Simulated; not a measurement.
# Ag4Dy4Se8, PBE +U: a self-consistent calculation at fixed positions

Program: an electronic-structure code (development build), plane waves with its own PAW datasets. The cell is a known structure type with other elements put in, then strained and with its atoms displaced. It was generated, and needn't be a real material.

## Input

Lengths are in Å, energies in eV and positions fractional. Keys for the starting density, mixing and convergence are left out.

```yaml
crystal:
  lattice:
    - [-2.838609, 2.774488, 6.133633]
    - [5.544565, -0.170991, 0.017397]
    - [2.496626, 8.570873, -6.401089]
  atoms:
    - { symbol: Ag, position: [0.030522, 0.012731, 0.989216] }
    - { symbol: Ag, position: [0.548812, 0.014798, 0.504706] }
    - { symbol: Ag, position: [0.150672, 0.283562, 0.609795] }
    - { symbol: Ag, position: [0.627576, 0.293607, 0.092173] }
    - { symbol: Dy, position: [0.285534, 0.557, 0.255258], spin: 5.0 }
    - { symbol: Dy, position: [0.772457, 0.510192, 0.738575], spin: -5.0 }
    - { symbol: Dy, position: [0.434912, 0.797619, 0.872241], spin: -5.0 }
    - { symbol: Dy, position: [0.903542, 0.805859, 0.363357], spin: -5.0 }
    - { symbol: Se, position: [0.338914, 0.226141, 0.898363] }
    - { symbol: Se, position: [0.843396, 0.298372, 0.400183] }
    - { symbol: Se, position: [0.448816, 0.480038, 0.507593] }
    - { symbol: Se, position: [0.936117, 0.445488, 0.016282] }
    - { symbol: Se, position: [0.125027, 0.763713, 0.612332] }
    - { symbol: Se, position: [0.631282, 0.736496, 0.121507] }
    - { symbol: Se, position: [0.242336, 0.991051, 0.238237] }
    - { symbol: Se, position: [0.690666, 0.952815, 0.739092] }
kpoints:
  mp_grid: { grid: [3, 4, 2], shift: [0.0, 0.5, 0.0] }
magnetization:
  spin_polarized: true
scf:
  occupations: { method: gaussian, width: 0.0406 }
hamiltonian:
  pseudopotentials: { kind: paw }
  xc: pbe
  hubbard:
    sites: [{ species: Dy, l: f, u_eff: 5.24 }]
    projectors: all-electron-ortho-atomic
basis:
  ecutwfc: 420
```

## Result

- Free energy: -116548.1395 eV per cell, -7284.2587 eV per atom (its zero depends on the PAW datasets)
- Energy extrapolated to zero smearing: -116548.1343 eV per cell
- Valence electrons: 284
- k-points at the start of the run: 12
- Spin: collinear

Electrons near each atom are the smooth valence density's integral over a sphere (radii in Å: Ag 1.40, Dy 1.40, Se 1.40). The spheres may overlap, only waves up to 11 Å⁻¹ are summed, and the values aren't ionic charges. The spin moments are the program's own, from other spheres that don't overlap.

| Atom | Electrons | Spin moment, μB |
|---|---|---|
| Ag 1 | 18.01 | 0.00 |
| Ag 2 | 18.08 | 0.00 |
| Ag 3 | 18.03 | 0.00 |
| Ag 4 | 18.19 | 0.00 |
| Dy 5 | 17.73 | 4.93 |
| Dy 6 | 17.69 | -4.67 |
| Dy 7 | 17.79 | -4.94 |
| Dy 8 | 17.70 | -4.94 |
| Se 9 | 15.19 | 0.01 |
| Se 10 | 15.14 | 0.01 |
| Se 11 | 15.16 | 0.00 |
| Se 12 | 15.12 | 0.00 |
| Se 13 | 15.09 | 0.02 |
| Se 14 | 15.18 | 0.01 |
| Se 15 | 15.19 | 0.00 |
| Se 16 | 15.34 | 0.02 |

Long-wave Fourier components of the smooth valence density, as its integral over the cell times exp(-iG·r), in electrons:

| h k l | d, Å | Re | Im |
|---|---|---|---|
| 0 0 1 | 10.487 | -0.71 | 1.31 |
| 1 0 0 | 6.534 | -8.78 | 3.88 |
| 1 0 -1 | 6.204 | -0.51 | 11.0 |
| 0 0 2 | 5.244 | 17.7 | -7.60 |
| 0 1 0 | 5.064 | 1.65 | 2.47 |
| 1 0 1 | 5.061 | -8.91 | -1.15 |
| 1 -1 -1 | 5.049 | 13.9 | -9.73 |
| 1 -1 0 | 4.969 | 0.01 | -2.94 |
| 0 1 1 | 4.753 | 8.37 | 1.38 |
| 1 0 -2 | 4.626 | 2.38 | 2.55 |
| 0 1 -1 | 4.389 | 0.40 | -9.04 |
| 1 -1 -2 | 4.220 | 3.72 | -0.90 |
| 1 -1 1 | 4.084 | 0.99 | -14.1 |
| 0 1 2 | 3.843 | -1.60 | -17.7 |

This state isn't known to be the ground state. An open f shell has many self-consistent states, and a run often ends in a higher one.
